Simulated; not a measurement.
# HfF2, a composed functional: a self-consistent calculation at fixed positions

Program: an electronic-structure code (development build), plane waves with its own PAW datasets. The system is an isolated atom, molecule or cluster in a periodic box.

## Input

Lengths are in Å, energies in eV and positions fractional. Keys for the starting density, mixing and convergence are left out.

```yaml
crystal:
  lattice:
    - [10.027367, 0.0, 0.0]
    - [0.0, 10.528787, 0.0]
    - [0.0, 0.0, 11.527529]
  atoms:
    - { symbol: Hf, position: [0.485189697, 0.597049269, 0.449226273] }
    - { symbol: F, position: [0.423100366, 0.402950731, 0.368039177] }
    - { symbol: F, position: [0.576899634, 0.569522879, 0.631960823] }
kpoints:
  mp_grid: { grid: [1, 1, 1], shift: [0.0, 0.0, 0.0] }
magnetization:
  spin_polarized: false
scf:
  occupations: { method: gaussian, width: 0.1305 }
  lower_state_search: "off"
hamiltonian:
  pseudopotentials: { kind: paw }
  xc: { exchange: rpbe, correlation: lda }
basis:
  ecutwfc: 420
```

## Result

- Free energy: -17456.2967 eV per cell, -5818.7656 eV per atom (its zero depends on the PAW datasets)
- Energy extrapolated to zero smearing: -17456.2967 eV per cell
- Valence electrons: 40
- k-points at the start of the run: 1
- Spin: not polarised

Electrons near each atom are the smooth valence density's integral over a sphere (radii in Å: Hf 1.40, F 0.96). The spheres may overlap, only waves up to 11 Å⁻¹ are summed, and the values aren't ionic charges.

| Atom | Electrons |
|---|---|
| Hf 1 | 23.32 |
| F 2 | 6.58 |
| F 3 | 6.58 |

Long-wave Fourier components of the smooth valence density, as its integral over the cell times exp(-iG·r), in electrons:

| h k l | d, Å | Re | Im |
|---|---|---|---|
| 0 0 1 | 11.527 | -32.9 | -7.70 |
| 0 1 0 | 10.529 | -32.3 | 12.9 |
| 1 0 0 | 10.027 | -36.7 | -2.25 |
| 0 1 1 | 7.774 | 25.6 | -6.52 |
| 0 1 -1 | 7.774 | 27.4 | -17.7 |
| 1 0 1 | 7.566 | 25.0 | 9.44 |
| 1 0 -1 | 7.566 | 35.9 | -5.23 |
| 1 1 0 | 7.261 | 27.6 | -10.9 |
| 1 -1 0 | 7.261 | 31.6 | 13.8 |
| 1 1 1 | 6.144 | -18.6 | 4.80 |
| 1 1 -1 | 6.144 | -28.5 | 15.5 |
| 1 -1 1 | 6.144 | -21.3 | -18.5 |
| 1 -1 -1 | 6.144 | -29.7 | -7.67 |
| 0 0 2 | 5.764 | 16.7 | 13.4 |

This state isn't known to be the ground state.
